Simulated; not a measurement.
# Be3SiMn3Ga2, a composed functional: a self-consistent calculation at fixed positions

Program: an electronic-structure code (development build), plane waves with its own PAW datasets. The cell is a known structure type with other elements put in, then strained and with its atoms displaced. It was generated, and needn't be a real material.

## Input

Lengths are in Å, energies in eV and positions fractional. Keys for the starting density, mixing and convergence are left out.

```yaml
crystal:
  lattice:
    - [3.042197, 5.285373, 0.026501]
    - [-3.10622, 5.322337, 0.049871]
    - [-0.014239, 0.026866, 3.676821]
  atoms:
    - { symbol: Be, position: [0.561176, 0.432931, 0.478503] }
    - { symbol: Be, position: [0.455846, 0.017514, 0.5054] }
    - { symbol: Be, position: [0.010209, 0.542083, 0.520971] }
    - { symbol: Si, position: [0.009772, 0.017144, 0.518526] }
    - { symbol: Mn, position: [0.236502, 0.736963, 0.997292] }
    - { symbol: Mn, position: [0.745028, 0.992903, 0.981841] }
    - { symbol: Mn, position: [0.021935, 0.258842, 0.00245] }
    - { symbol: Ga, position: [0.304423, 0.345218, 0.986322] }
    - { symbol: Ga, position: [0.655109, 0.650966, 0.037273] }
kpoints:
  mp_grid: { grid: [4, 4, 5], shift: [0.5, 0.5, 0.0] }
magnetization:
  spin_polarized: false
scf:
  occupations: { method: fermi_dirac }
  lower_state_search: "off"
hamiltonian:
  pseudopotentials: { kind: paw }
  xc: { exchange: r2scan, correlation: pbe }
basis:
  ecutwfc: 500
```

## Result

- Free energy: -20201.9853 eV per cell, -2244.6650 eV per atom (its zero depends on the PAW datasets)
- Energy extrapolated to zero smearing: -20201.8113 eV per cell
- Valence electrons: 81
- k-points at the start of the run: 40
- Spin: not polarised

Electrons near each atom are the smooth valence density's integral over a sphere (radii in Å: Be 1.31, Si 1.40, Mn 1.40, Ga 1.40). The spheres may overlap, only waves up to 11 Å⁻¹ are summed, and the values aren't ionic charges.

| Atom | Electrons |
|---|---|
| Be 1 | 1.61 |
| Be 2 | 1.63 |
| Be 3 | 1.69 |
| Si 4 | 3.70 |
| Mn 5 | 14.78 |
| Mn 6 | 14.60 |
| Mn 7 | 15.06 |
| Ga 8 | 12.92 |
| Ga 9 | 12.45 |

Long-wave Fourier components of the smooth valence density, as its integral over the cell times exp(-iG·r), in electrons:

| h k l | d, Å | Re | Im |
|---|---|---|---|
| 0 1 0 | 5.347 | -0.18 | -0.24 |
| 1 1 0 | 5.303 | 0.25 | 0.69 |
| 1 0 0 | 5.292 | 5.10 | -3.21 |
| 0 0 1 | 3.676 | 50.6 | 0.14 |
| 1 2 0 | 3.081 | 4.46 | 25.4 |
| 1 -1 0 | 3.074 | 9.02 | 22.7 |
| 0 1 1 | 3.049 | -0.09 | 2.57 |
| 2 1 0 | 3.049 | 6.99 | -16.2 |
| 1 1 1 | 3.042 | -5.61 | 1.21 |
| 1 0 1 | 3.020 | 3.77 | -1.63 |
| 1 0 -1 | 3.018 | 0.76 | -3.73 |
| 0 1 -1 | 3.010 | -3.99 | -1.79 |
| 1 1 -1 | 3.001 | 2.50 | 0.53 |
| 0 2 0 | 2.673 | -13.7 | 0.12 |

This state isn't known to be the ground state.
